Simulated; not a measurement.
# Pt4Hg2Se6, a composed functional: a self-consistent calculation at fixed positions

Program: an electronic-structure code (development build), plane waves with its own PAW datasets. The cell is strained, with displaced atoms. It was generated, and needn't be a real material.

## Input

Lengths are in Å, energies in eV and positions fractional. Keys for the starting density, mixing and convergence are left out.

```yaml
crystal:
  lattice:
    - [7.218978, 0.015856, -0.06123]
    - [0.015856, 7.217847, 0.007495]
    - [-0.044128, 0.005402, 4.923084]
  atoms:
    - { symbol: Pt, position: [0.989605, 0.008127, 0.020944] }
    - { symbol: Pt, position: [0.510106, 0.002917, 0.997036] }
    - { symbol: Pt, position: [0.993053, 0.491473, 0.019413] }
    - { symbol: Pt, position: [0.509024, 0.516234, 0.01557] }
    - { symbol: Hg, position: [0.343494, 0.662322, 0.350621] }
    - { symbol: Hg, position: [0.66277, 0.342908, 0.628329] }
    - { symbol: Se, position: [0.81524, 0.177326, 0.249706] }
    - { symbol: Se, position: [0.819123, 0.649318, 0.263383] }
    - { symbol: Se, position: [0.363802, 0.191626, 0.234367] }
    - { symbol: Se, position: [0.189281, 0.827633, 0.787285] }
    - { symbol: Se, position: [0.651511, 0.831174, 0.761461] }
    - { symbol: Se, position: [0.185859, 0.357812, 0.736866] }
kpoints:
  mp_grid: { grid: [3, 3, 4], shift: [0.0, 0.5, 0.0] }
magnetization:
  spin_polarized: false
scf:
  occupations: { method: gaussian, width: 0.0353 }
  lower_state_search: "off"
hamiltonian:
  pseudopotentials: { kind: paw }
  xc: { exchange: r2scan, correlation: pbe }
basis:
  ecutwfc: 500
```

## Result

- Free energy: -110648.4117 eV per cell, -9220.7010 eV per atom (its zero depends on the PAW datasets)
- Energy extrapolated to zero smearing: -110648.4093 eV per cell
- Valence electrons: 208
- k-points at the start of the run: 19
- Spin: not polarised

Electrons near each atom are the smooth valence density's integral over a sphere (radii in Å: Pt 1.40, Hg 1.40, Se 1.40). The spheres may overlap, only waves up to 11 Å⁻¹ are summed, and the values aren't ionic charges.

| Atom | Electrons |
|---|---|
| Pt 1 | 17.31 |
| Pt 2 | 17.78 |
| Pt 3 | 17.40 |
| Pt 4 | 17.07 |
| Hg 5 | 18.75 |
| Hg 6 | 18.66 |
| Se 7 | 15.56 |
| Se 8 | 15.45 |
| Se 9 | 15.45 |
| Se 10 | 15.16 |
| Se 11 | 15.76 |
| Se 12 | 15.18 |

Long-wave Fourier components of the smooth valence density, as the integral over the cell of the density times exp(-iG·r), in electrons:

| h k l | d, Å | Re | Im |
|---|---|---|---|
| 1 0 0 | 7.218 | -14.4 | 4.61 |
| 0 1 0 | 7.218 | -11.6 | -0.73 |
| 1 1 0 | 5.115 | 7.47 | -0.19 |
| 1 -1 0 | 5.093 | -6.39 | 3.60 |
| 0 0 1 | 4.923 | 40.7 | -6.60 |
| 1 0 -1 | 4.100 | 2.23 | -0.19 |
| 0 1 1 | 4.071 | 8.66 | 6.23 |
| 0 1 -1 | 4.063 | 19.6 | -0.16 |
| 1 0 1 | 4.034 | 16.2 | -2.46 |
| 2 0 0 | 3.609 | -0.69 | 1.72 |
| 0 2 0 | 3.609 | 2.33 | 0.37 |
| 1 1 -1 | 3.566 | -16.6 | 2.25 |
| 1 -1 -1 | 3.564 | 9.82 | 3.17 |
| 1 1 1 | 3.528 | -14.1 | -4.95 |

This state isn't known to be the ground state.
